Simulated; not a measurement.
# B8Ru6Hf2, a composed functional: a self-consistent calculation at fixed positions

Program: an electronic-structure code (development build), plane waves with its own PAW datasets. The cell is a known structure type with other elements put in, at an estimated volume. It was generated, and needn't be a real material.

## Input

Lengths are in Å, energies in eV and positions fractional. Keys for the starting density, mixing and convergence are left out.

```yaml
crystal:
  lattice:
    - [2.976294, 0.0, 0.0]
    - [1.488147, -5.95047, 0.0]
    - [0.0, 0.0, -9.905512]
  atoms:
    - { symbol: B, position: [0.646, 0.708, 0.75] }
    - { symbol: B, position: [0.354, 0.292, 0.25] }
    - { symbol: Ru, position: [0.2014, 0.5972, 0.3918] }
    - { symbol: Ru, position: [0.7986, 0.4028, 0.8918] }
    - { symbol: Ru, position: [0.7986, 0.4028, 0.6082] }
    - { symbol: Ru, position: [0.2014, 0.5972, 0.1082] }
    - { symbol: B, position: [0.368, 0.264, 0.75] }
    - { symbol: B, position: [0.632, 0.736, 0.25] }
    - { symbol: Hf, position: [0.5, 0.0, 0.0] }
    - { symbol: Hf, position: [0.5, 0.0, 0.5] }
    - { symbol: B, position: [0.153, 0.694, 0.892] }
    - { symbol: B, position: [0.847, 0.306, 0.392] }
    - { symbol: B, position: [0.847, 0.306, 0.108] }
    - { symbol: B, position: [0.153, 0.694, 0.608] }
    - { symbol: Ru, position: [0.0106, 0.9788, 0.75] }
    - { symbol: Ru, position: [0.9894, 0.0212, 0.25] }
kpoints:
  mp_grid: { grid: [6, 3, 2], shift: [0.5, 0.5, 0.0] }
magnetization:
  spin_polarized: false
scf:
  occupations: { method: fermi_dirac }
  lower_state_search: "off"
hamiltonian:
  pseudopotentials: { kind: paw }
  xc: { exchange: r2scan, correlation: pbesol }
basis:
  ecutwfc: 500
```

## Result

- Free energy: -68144.3141 eV per cell, -4259.0196 eV per atom (its zero depends on the PAW datasets)
- Energy extrapolated to zero smearing: -68144.2090 eV per cell
- Valence electrons: 172
- k-points at the start of the run: 18
- Spin: not polarised

Electrons near each atom are the smooth valence density's integral over a sphere (radii in Å: B 1.15, Ru 1.40, Hf 1.40). The spheres may overlap, only waves up to 11 Å⁻¹ are summed, and the values aren't ionic charges.

| Atom | Electrons |
|---|---|
| B 1 | 3.07 |
| B 2 | 3.07 |
| Ru 3 | 15.54 |
| Ru 4 | 15.54 |
| Ru 5 | 15.54 |
| Ru 6 | 15.54 |
| B 7 | 3.09 |
| B 8 | 3.09 |
| Hf 9 | 24.04 |
| Hf 10 | 24.04 |
| B 11 | 3.02 |
| B 12 | 3.02 |
| B 13 | 3.02 |
| B 14 | 3.02 |
| Ru 15 | 15.72 |
| Ru 16 | 15.72 |

Long-wave Fourier components of the smooth valence density, as its integral over the cell times exp(-iG·r), in electrons:

| h k l | d, Å | Re | Im |
|---|---|---|---|
| 0 1 0 | 5.950 | 23.0 | 0.00 |
| 0 1 1 | 5.101 | 10.5 | 0.00 |
| 0 1 -1 | 5.101 | -10.5 | 0.00 |
| 0 0 2 | 4.953 | 21.7 | 0.00 |
| 0 1 2 | 3.807 | 9.67 | 0.00 |
| 0 1 -2 | 3.807 | 9.67 | 0.00 |
| 0 2 0 | 2.975 | 57.2 | 0.00 |
| 1 0 0 | 2.887 | -4.04 | 0.00 |
| 1 1 0 | 2.887 | -4.04 | 0.00 |
| 0 1 3 | 2.887 | 17.2 | 0.00 |
| 0 1 -3 | 2.887 | -17.2 | 0.00 |
| 0 2 1 | 2.849 | -23.8 | 0.00 |
| 0 2 -1 | 2.849 | 23.8 | 0.00 |
| 1 0 1 | 2.772 | -17.9 | 0.00 |

This state isn't known to be the ground state.
